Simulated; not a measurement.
# Si4La2, PBEsol: a self-consistent calculation at fixed positions

Program: an electronic-structure code (development build), plane waves with its own PAW datasets. The cell matches entry 1537880 of the Crystallography Open Database, at 1.026 times its volume per atom.

## Input

Lengths are in Å, energies in eV and positions fractional. Keys for the starting density, mixing and convergence are left out.

```yaml
crystal:
  lattice:
    - [0.0, 4.318262, 0.0]
    - [4.318262, 0.0, 0.0]
    - [2.159131, 2.159131, -6.934839]
  atoms:
    - { symbol: Si, position: [0.416, 0.416, 0.168] }
    - { symbol: Si, position: [0.166, 0.666, 0.668] }
    - { symbol: Si, position: [0.334, 0.834, 0.332] }
    - { symbol: Si, position: [0.584, 0.584, 0.832] }
    - { symbol: La, position: [0.0, 0.0, 0.0] }
    - { symbol: La, position: [0.75, 0.25, 0.5] }
kpoints:
  mp_grid: { grid: [5, 5, 3], shift: [0.0, 0.0, 0.0] }
magnetization:
  spin_polarized: false
scf:
  occupations: { method: fermi_dirac, width: 0.0491 }
  lower_state_search: "off"
hamiltonian:
  pseudopotentials: { kind: paw }
  xc: pbesol
basis:
  ecutwfc: 420
```

## Result

- Free energy: -14812.8837 eV per cell, -2468.8140 eV per atom (its zero depends on the PAW datasets)
- Energy extrapolated to zero smearing: -14812.8747 eV per cell
- Valence electrons: 38
- k-points at the start of the run: 24
- Spin: not polarised

Electrons near each atom are the smooth valence density's integral over a sphere (radii in Å: Si 1.40, La 1.40). The spheres may overlap, only waves up to 11 Å⁻¹ are summed, and the values aren't ionic charges.

| Atom | Electrons |
|---|---|
| Si 1 | 3.49 |
| Si 2 | 3.49 |
| Si 3 | 3.49 |
| Si 4 | 3.49 |
| La 5 | 8.26 |
| La 6 | 8.26 |

Long-wave Fourier components of the smooth valence density, as its integral over the cell times exp(-iG·r), in electrons:

| h k l | d, Å | Re | Im |
|---|---|---|---|
| 0 1 0 | 4.123 | 2.63 | -2.63 |
| 0 1 1 | 4.123 | 2.64 | 2.64 |
| 1 0 0 | 4.123 | 2.63 | 2.63 |
| 1 0 1 | 4.123 | 2.64 | -2.64 |
| 0 0 2 | 3.467 | 6.79 | 0.00 |
| 0 1 2 | 3.156 | 4.31 | -4.31 |
| 0 1 -1 | 3.156 | 4.32 | 4.32 |
| 1 0 2 | 3.156 | 4.31 | 4.31 |
| 1 0 -1 | 3.156 | 4.32 | -4.32 |
| 1 1 0 | 2.795 | 8.60 | 0.00 |
| 1 1 2 | 2.795 | 8.61 | 0.00 |
| 1 -1 1 | 2.795 | 8.60 | 0.00 |
| 1 -1 -1 | 2.795 | 8.60 | 0.00 |
| 0 1 3 | 2.334 | 2.92 | 2.92 |

This state isn't known to be the ground state.
